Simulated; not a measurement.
# Cr8Ta4, PBE: a self-consistent calculation at fixed positions

Program: an electronic-structure code (development build), plane waves with its own PAW datasets. The cell matches entry 1527318 of the Crystallography Open Database, at 1.012 times its volume per atom.

## Input

Lengths are in Å, energies in eV and positions fractional. Keys for the starting density, mixing and convergence are left out.

```yaml
crystal:
  lattice:
    - [4.94384, 0.0, 0.0]
    - [-2.47192, 4.281496, 0.0]
    - [0.0, 0.0, 8.09284]
  atoms:
    - { symbol: Cr, position: [0.833, 0.666, 0.25] }
    - { symbol: Cr, position: [0.167, 0.833, 0.75] }
    - { symbol: Cr, position: [0.334, 0.167, 0.25] }
    - { symbol: Cr, position: [0.167, 0.334, 0.75] }
    - { symbol: Cr, position: [0.833, 0.167, 0.25] }
    - { symbol: Cr, position: [0.666, 0.833, 0.75] }
    - { symbol: Ta, position: [0.3333, 0.6667, 0.063] }
    - { symbol: Ta, position: [0.6666, 0.3333, 0.563] }
    - { symbol: Ta, position: [0.3333, 0.6667, 0.437] }
    - { symbol: Ta, position: [0.6667, 0.3334, 0.937] }
    - { symbol: Cr, position: [0.0, 0.0, 0.0] }
    - { symbol: Cr, position: [0.0, 0.0, 0.5] }
kpoints:
  mp_grid: { grid: [4, 4, 3], shift: [0.0, 0.0, 0.5] }
magnetization:
  spin_polarized: false
scf:
  occupations: { method: fermi_dirac }
  lower_state_search: "off"
hamiltonian:
  pseudopotentials: { kind: paw }
  xc: pbe
basis:
  ecutwfc: 420
```

## Result

- Free energy: -66752.3578 eV per cell, -5562.6965 eV per atom (its zero depends on the PAW datasets)
- Energy extrapolated to zero smearing: -66752.1569 eV per cell
- Valence electrons: 164
- k-points at the start of the run: 17
- Spin: not polarised

Electrons near each atom are the smooth valence density's integral over a sphere (radii in Å: Cr 1.40, Ta 1.40). The spheres may overlap, only waves up to 11 Å⁻¹ are summed, and the values aren't ionic charges.

| Atom | Electrons |
|---|---|
| Cr 1 | 13.89 |
| Cr 2 | 13.89 |
| Cr 3 | 13.89 |
| Cr 4 | 13.89 |
| Cr 5 | 13.89 |
| Cr 6 | 13.89 |
| Ta 7 | 11.16 |
| Ta 8 | 11.16 |
| Ta 9 | 11.16 |
| Ta 10 | 11.16 |
| Cr 11 | 13.89 |
| Cr 12 | 13.89 |

Long-wave Fourier components of the smooth valence density, as its integral over the cell times exp(-iG·r), in electrons:

| h k l | d, Å | Re | Im |
|---|---|---|---|
| 0 1 0 | 4.282 | 15.7 | 0.00 |
| 1 0 0 | 4.282 | 15.7 | 0.00 |
| 1 -1 0 | 4.282 | 15.7 | -0.01 |
| 0 0 2 | 4.046 | -19.8 | 0.00 |
| 0 1 1 | 3.784 | -7.68 | 0.00 |
| 0 1 -1 | 3.784 | 7.67 | 0.00 |
| 1 0 1 | 3.784 | 7.68 | 0.00 |
| 1 0 -1 | 3.784 | -7.67 | 0.00 |
| 1 -1 1 | 3.784 | -7.68 | 0.00 |
| 1 -1 -1 | 3.784 | 7.68 | 0.00 |
| 0 1 2 | 2.941 | 0.46 | 0.00 |
| 0 1 -2 | 2.941 | 0.46 | 0.00 |
| 1 0 2 | 2.941 | 0.46 | 0.00 |
| 1 0 -2 | 2.941 | 0.46 | 0.00 |

This state isn't known to be the ground state.
